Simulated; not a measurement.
# GdPb3, r2SCAN: a self-consistent calculation at fixed positions

Program: an electronic-structure code (development build), plane waves with its own PAW datasets. The cell is disordered. It was generated, and needn't be a real material.

## Input

Lengths are in Å, energies in eV and positions fractional. Keys for the starting density, mixing and convergence are left out.

```yaml
crystal:
  lattice:
    - [5.080939, -0.474904, 0.242233]
    - [0.770763, 4.634594, -0.188527]
    - [0.401663, -0.97681, 5.358299]
  atoms:
    - { symbol: Gd, position: [0.355893, 0.734316, 0.843215] }
    - { symbol: Pb, position: [0.310398, 0.289092, 0.316577] }
    - { symbol: Pb, position: [0.810371, 0.996191, 0.444873] }
    - { symbol: Pb, position: [0.843831, 0.396713, 0.055289] }
kpoints:
  mp_grid: { grid: [4, 4, 4], shift: [0.5, 0.5, 0.0] }
magnetization:
  spin_polarized: false
scf:
  occupations: { method: fermi_dirac, width: 0.0248 }
  lower_state_search: standard
hamiltonian:
  pseudopotentials: { kind: paw }
  xc: r2scan
basis:
  ecutwfc: 500
```

## Result

- Free energy: -45101.5900 eV per cell, -11275.3975 eV per atom (its zero depends on the PAW datasets)
- Energy extrapolated to zero smearing: -45101.5879 eV per cell
- Valence electrons: 60
- k-points at the start of the run: 32
- Spin: not polarised

Electrons near each atom are the smooth valence density's integral over a sphere (radii in Å: Gd 1.40, Pb 1.40). The spheres may overlap, only waves up to 11 Å⁻¹ are summed, and the values aren't ionic charges.

| Atom | Electrons |
|---|---|
| Gd 1 | 15.80 |
| Pb 2 | 12.18 |
| Pb 3 | 12.08 |
| Pb 4 | 12.13 |

Long-wave Fourier components of the smooth valence density, as the integral over the cell of the density times exp(-iG·r), in electrons:

| h k l | d, Å | Re | Im |
|---|---|---|---|
| 0 0 1 | 5.283 | 3.52 | -5.67 |
| 1 0 0 | 5.036 | -2.79 | -2.24 |
| 0 1 0 | 4.580 | -1.80 | -2.51 |
| 1 0 1 | 3.963 | 4.67 | -9.11 |
| 0 1 -1 | 3.902 | 5.02 | 4.70 |
| 1 1 0 | 3.571 | 6.50 | -1.77 |
| 1 0 -1 | 3.393 | -6.63 | 3.13 |
| 1 -1 0 | 3.231 | -4.52 | 11.5 |
| 0 1 1 | 3.142 | -30.6 | 4.70 |
| 1 -1 1 | 3.128 | -23.1 | -16.8 |
| 1 1 -1 | 3.043 | -3.22 | -31.0 |
| 1 1 1 | 2.881 | 13.4 | -6.36 |
| 0 0 2 | 2.642 | 2.08 | 13.4 |
| 0 1 -2 | 2.537 | 8.66 | -7.35 |

This state isn't known to be the ground state. Spin polarisation was switched off, and a magnetic state may lie much lower.
